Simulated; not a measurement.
# Se8Ru4, r2SCAN: a self-consistent calculation at fixed positions

Program: an electronic-structure code (development build), plane waves with its own PAW datasets. The cell is a slab in vacuum. It was generated, and needn't be a real material.

## Input

Lengths are in Å, energies in eV and positions fractional. Keys for the starting density, mixing and convergence are left out.

```yaml
crystal:
  lattice:
    - [5.96151, 0.0, 0.0]
    - [0.038529, 5.969686, 0.0]
    - [0.0, 0.0, 22.54368836]
  atoms:
    - { symbol: Se, position: [0.373324, 0.388107, 0.62295433] }
    - { symbol: Se, position: [0.873138, 0.111657, 0.41616483] }
    - { symbol: Se, position: [0.603992, 0.902792, 0.5470326] }
    - { symbol: Se, position: [0.121548, 0.593001, 0.47811908] }
    - { symbol: Se, position: [0.664445, 0.600609, 0.4209952] }
    - { symbol: Se, position: [0.113916, 0.864345, 0.62059976] }
    - { symbol: Se, position: [0.37045, 0.109163, 0.48571739] }
    - { symbol: Se, position: [0.881888, 0.36679, 0.53908812] }
    - { symbol: Ru, position: [0.018656, 0.005912, 0.51667005] }
    - { symbol: Ru, position: [0.49906, 0.495178, 0.52127913] }
    - { symbol: Ru, position: [0.005145, 0.503271, 0.37704567] }
    - { symbol: Ru, position: [0.510816, 0.979641, 0.38988552] }
kpoints:
  mp_grid: { grid: [3, 3, 1], shift: [0.5, 0.5, 0.0] }
magnetization:
  spin_polarized: false
scf:
  occupations: { method: fermi_dirac }
  lower_state_search: "off"
hamiltonian:
  pseudopotentials: { kind: paw }
  xc: r2scan
efield:
  axis: 3
  dipole_correction: true
basis:
  ecutwfc: 500
```

## Result

- Free energy: -67382.3420 eV per cell, -5615.1952 eV per atom (its zero depends on the PAW datasets)
- Energy extrapolated to zero smearing: -67382.2051 eV per cell
- Valence electrons: 192
- k-points at the start of the run: 5
- Spin: not polarised

Electrons near each atom are the smooth valence density's integral over a sphere (radii in Å: Se 1.40, Ru 1.40). The spheres may overlap, only waves up to 11 Å⁻¹ are summed, and the values aren't ionic charges.

| Atom | Electrons |
|---|---|
| Se 1 | 14.71 |
| Se 2 | 15.11 |
| Se 3 | 15.08 |
| Se 4 | 15.18 |
| Se 5 | 15.17 |
| Se 6 | 14.70 |
| Se 7 | 15.40 |
| Se 8 | 15.20 |
| Ru 9 | 15.35 |
| Ru 10 | 15.22 |
| Ru 11 | 15.01 |
| Ru 12 | 15.00 |

Long-wave Fourier components of the smooth valence density, as its integral over the cell times exp(-iG·r), in electrons:

| h k l | d, Å | Re | Im |
|---|---|---|---|
| 0 0 1 | 22.544 | -168 | -5.97 |
| 0 0 2 | 11.272 | 107 | 9.69 |
| 0 0 3 | 7.515 | -40.0 | -9.27 |
| 0 1 0 | 5.970 | -0.86 | -1.67 |
| 1 0 0 | 5.961 | 3.06 | -0.12 |
| 0 1 1 | 5.771 | 0.10 | 3.34 |
| 0 1 -1 | 5.771 | -0.51 | 1.27 |
| 1 0 1 | 5.763 | 15.9 | -5.39 |
| 1 0 -1 | 5.763 | -19.7 | 1.77 |
| 0 0 4 | 5.636 | -4.96 | 3.72 |
| 0 1 2 | 5.276 | 1.64 | -5.32 |
| 0 1 -2 | 5.276 | 3.01 | -2.44 |
| 1 0 2 | 5.270 | -25.7 | 10.4 |
| 1 0 -2 | 5.270 | 24.4 | 0.21 |

This state isn't known to be the ground state.
